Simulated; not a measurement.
# Sr2O3Ti, a composed functional: a self-consistent calculation at fixed positions

Program: an electronic-structure code (development build), plane waves with its own PAW datasets. The cell is a known structure type with other elements put in, at an estimated volume. It was generated, and needn't be a real material.

## Input

Lengths are in Å, energies in eV and positions fractional. Keys for the starting density, mixing and convergence are left out.

```yaml
crystal:
  lattice:
    - [2.495895, 2.557153, 0.0]
    - [2.495895, -2.557153, 0.0]
    - [1.579562, 0.0, -11.168477]
  atoms:
    - { symbol: Sr, position: [0.433, 0.433, 0.728] }
    - { symbol: Sr, position: [0.567, 0.567, 0.272] }
    - { symbol: O, position: [0.0, 0.0, 0.657] }
    - { symbol: O, position: [0.0, 0.0, 0.343] }
    - { symbol: Ti, position: [0.0, 0.0, 0.5], spin: 1.0 }
    - { symbol: O, position: [0.5, 0.5, 0.5] }
kpoints:
  mp_grid: { grid: [5, 5, 2], shift: [0, 0, 0] }
magnetization:
  spin_polarized: true
scf:
  occupations: { method: fermi_dirac }
hamiltonian:
  pseudopotentials: { kind: paw }
  xc: { exchange: pbesol, correlation: pbesol, exx: { coeff: 0.132 } }
basis:
  ecutwfc: 420
```

## Result

- Free energy: -11171.5562 eV per cell, -1861.9260 eV per atom (its zero depends on the PAW datasets)
- Energy extrapolated to zero smearing: -11171.5417 eV per cell
- Valence electrons: 50
- k-points at the start of the run: 18
- Spin: collinear
- Total spin moment of the cell: about -1.1 μB

Electrons near each atom are the smooth valence density's integral over a sphere (radii in Å: Sr 1.40, O 0.95, Ti 1.40). The spheres may overlap, only waves up to 11 Å⁻¹ are summed, and the values aren't ionic charges. The spin moments are the program's own, from other spheres that don't overlap.

| Atom | Electrons | Spin moment, μB |
|---|---|---|
| Sr 1 | 8.05 | 0.00 |
| Sr 2 | 8.05 | 0.00 |
| O 3 | 5.75 | 0.02 |
| O 4 | 5.75 | 0.02 |
| Ti 5 | 11.76 | -0.60 |
| O 6 | 5.56 | -0.02 |

Long-wave Fourier components of the smooth valence density, as its integral over the cell times exp(-iG·r), in electrons:

| h k l | d, Å | Re | Im |
|---|---|---|---|
| 0 0 1 | 11.168 | -26.4 | 0.00 |
| 0 0 2 | 5.584 | -3.01 | 0.00 |
| 0 0 3 | 3.723 | 1.59 | 0.00 |
| 0 1 0 | 3.554 | 3.09 | 0.00 |
| 1 0 0 | 3.554 | 3.09 | 0.00 |
| 0 1 1 | 3.490 | -2.73 | 0.00 |
| 1 0 1 | 3.490 | -2.73 | 0.00 |
| 0 1 -1 | 3.292 | -11.0 | 0.00 |
| 1 0 -1 | 3.292 | -11.0 | 0.00 |
| 0 1 2 | 3.145 | 6.54 | 0.00 |
| 1 0 2 | 3.145 | 6.54 | 0.00 |
| 0 1 -2 | 2.870 | 7.85 | 0.00 |
| 1 0 -2 | 2.870 | 7.85 | 0.00 |
| 0 0 4 | 2.792 | 12.5 | 0.00 |

This state isn't known to be the ground state.
